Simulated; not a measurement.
# EuHf2Mn2, r2SCAN: a self-consistent calculation at fixed positions

Program: an electronic-structure code (development build), plane waves with its own PAW datasets. The cell is a known structure type with other elements put in, at an estimated volume. It was generated, and needn't be a real material.

## Input

Lengths are in Å, energies in eV and positions fractional. Keys for the starting density, mixing and convergence are left out.

```yaml
crystal:
  lattice:
    - [2.109885, 3.654426, 0.0]
    - [-2.109885, 3.654426, 0.0]
    - [0.0, 0.0, 7.164342]
  atoms:
    - { symbol: Eu, position: [0.0, 0.0, 0.0] }
    - { symbol: Hf, position: [0.3333, 0.3334, 0.26] }
    - { symbol: Hf, position: [0.6667, 0.6666, 0.74] }
    - { symbol: Mn, position: [0.3333, 0.3334, 0.62] }
    - { symbol: Mn, position: [0.6667, 0.6666, 0.38] }
kpoints:
  mp_grid: { grid: [5, 5, 3], shift: [0.0, 0.0, 0.5] }
magnetization:
  spin_polarized: false
scf:
  occupations: { method: fermi_dirac, width: 0.0306 }
  lower_state_search: standard
hamiltonian:
  pseudopotentials: { kind: paw }
  xc: r2scan
basis:
  ecutwfc: 500
```

## Result

- Free energy: -48040.4773 eV per cell, -9608.0955 eV per atom (its zero depends on the PAW datasets)
- Energy extrapolated to zero smearing: -48040.4603 eV per cell
- Valence electrons: 99
- k-points at the start of the run: 24
- Spin: not polarised

Electrons near each atom are the smooth valence density's integral over a sphere (radii in Å: Eu 1.40, Hf 1.40, Mn 1.40). The spheres may overlap, only waves up to 11 Å⁻¹ are summed, and the values aren't ionic charges.

| Atom | Electrons |
|---|---|
| Eu 1 | 14.87 |
| Hf 2 | 24.24 |
| Hf 3 | 24.24 |
| Mn 4 | 14.59 |
| Mn 5 | 14.59 |

Long-wave Fourier components of the smooth valence density, as its integral over the cell times exp(-iG·r), in electrons:

| h k l | d, Å | Re | Im |
|---|---|---|---|
| 0 0 1 | 7.164 | -8.45 | 0.00 |
| 0 1 0 | 3.654 | -19.9 | 0.00 |
| 1 0 0 | 3.654 | -19.9 | 0.00 |
| 1 1 0 | 3.654 | -19.9 | 0.00 |
| 0 0 2 | 3.582 | -25.8 | 0.00 |
| 0 1 1 | 3.255 | 0.75 | 0.00 |
| 0 1 -1 | 3.255 | 37.9 | 0.00 |
| 1 0 1 | 3.255 | 0.73 | 0.00 |
| 1 0 -1 | 3.255 | 37.9 | 0.00 |
| 1 1 1 | 3.255 | 37.9 | 0.00 |
| 1 1 -1 | 3.255 | 0.73 | 0.00 |
| 0 1 2 | 2.558 | 10.5 | 0.00 |
| 0 1 -2 | 2.558 | 35.5 | 0.00 |
| 1 0 2 | 2.558 | 10.4 | 0.00 |

This state isn't known to be the ground state.
